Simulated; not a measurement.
# Ca3NP, PBE: a self-consistent calculation at fixed positions

Program: an electronic-structure code (development build), plane waves with its own PAW datasets. The cell matches entry 1527232 of the Crystallography Open Database, at 1.049 times its volume per atom.

## Input

Lengths are in Å, energies in eV and positions fractional. Keys for the starting density, mixing and convergence are left out.

```yaml
crystal:
  lattice:
    - [4.806053, 0.0, 0.0]
    - [0.0, 4.806053, 0.0]
    - [0.0, 0.0, 4.806053]
  atoms:
    - { symbol: Ca, position: [0.0, 0.5, 0.5] }
    - { symbol: Ca, position: [0.5, 0.0, 0.5] }
    - { symbol: Ca, position: [0.5, 0.5, 0.0] }
    - { symbol: "N", position: [0.5, 0.5, 0.5] }
    - { symbol: P, position: [0.0, 0.0, 0.0] }
kpoints:
  mp_grid: { grid: [4, 4, 4], shift: [0.5, 0.5, 0.5] }
magnetization:
  spin_polarized: false
scf:
  occupations: { method: fermi_dirac }
  lower_state_search: "off"
hamiltonian:
  pseudopotentials: { kind: paw }
  xc: pbe
basis:
  ecutwfc: 420
```

## Result

- Free energy: -6595.3662 eV per cell, -1319.0732 eV per atom (its zero depends on the PAW datasets)
- Energy extrapolated to zero smearing: -6595.3662 eV per cell
- Valence electrons: 40
- k-points at the start of the run: 4
- Spin: not polarised

Electrons near each atom are the smooth valence density's integral over a sphere (radii in Å: Ca 1.40, N 1.02, P 1.39). The spheres may overlap, only waves up to 11 Å⁻¹ are summed, and the values aren't ionic charges.

| Atom | Electrons |
|---|---|
| Ca 1 | 8.53 |
| Ca 2 | 8.53 |
| Ca 3 | 8.53 |
| N 4 | 4.79 |
| P 5 | 4.25 |

Long-wave Fourier components of the smooth valence density, as its integral over the cell times exp(-iG·r), in electrons:

| h k l | d, Å | Re | Im |
|---|---|---|---|
| 0 0 1 | 4.806 | -8.66 | 0.00 |
| 0 1 0 | 4.806 | -8.66 | 0.00 |
| 1 0 0 | 4.806 | -8.66 | 0.00 |
| 0 1 1 | 3.398 | 0.15 | 0.00 |
| 0 1 -1 | 3.398 | 0.15 | 0.00 |
| 1 0 1 | 3.398 | 0.15 | 0.00 |
| 1 0 -1 | 3.398 | 0.15 | 0.00 |
| 1 1 0 | 3.398 | 0.15 | 0.00 |
| 1 -1 0 | 3.398 | 0.15 | 0.00 |
| 1 1 1 | 2.775 | 13.9 | 0.00 |
| 1 1 -1 | 2.775 | 13.9 | 0.00 |
| 1 -1 1 | 2.775 | 13.9 | 0.00 |
| 1 -1 -1 | 2.775 | 13.9 | 0.00 |
| 0 0 2 | 2.403 | 17.3 | 0.00 |

This state isn't known to be the ground state.
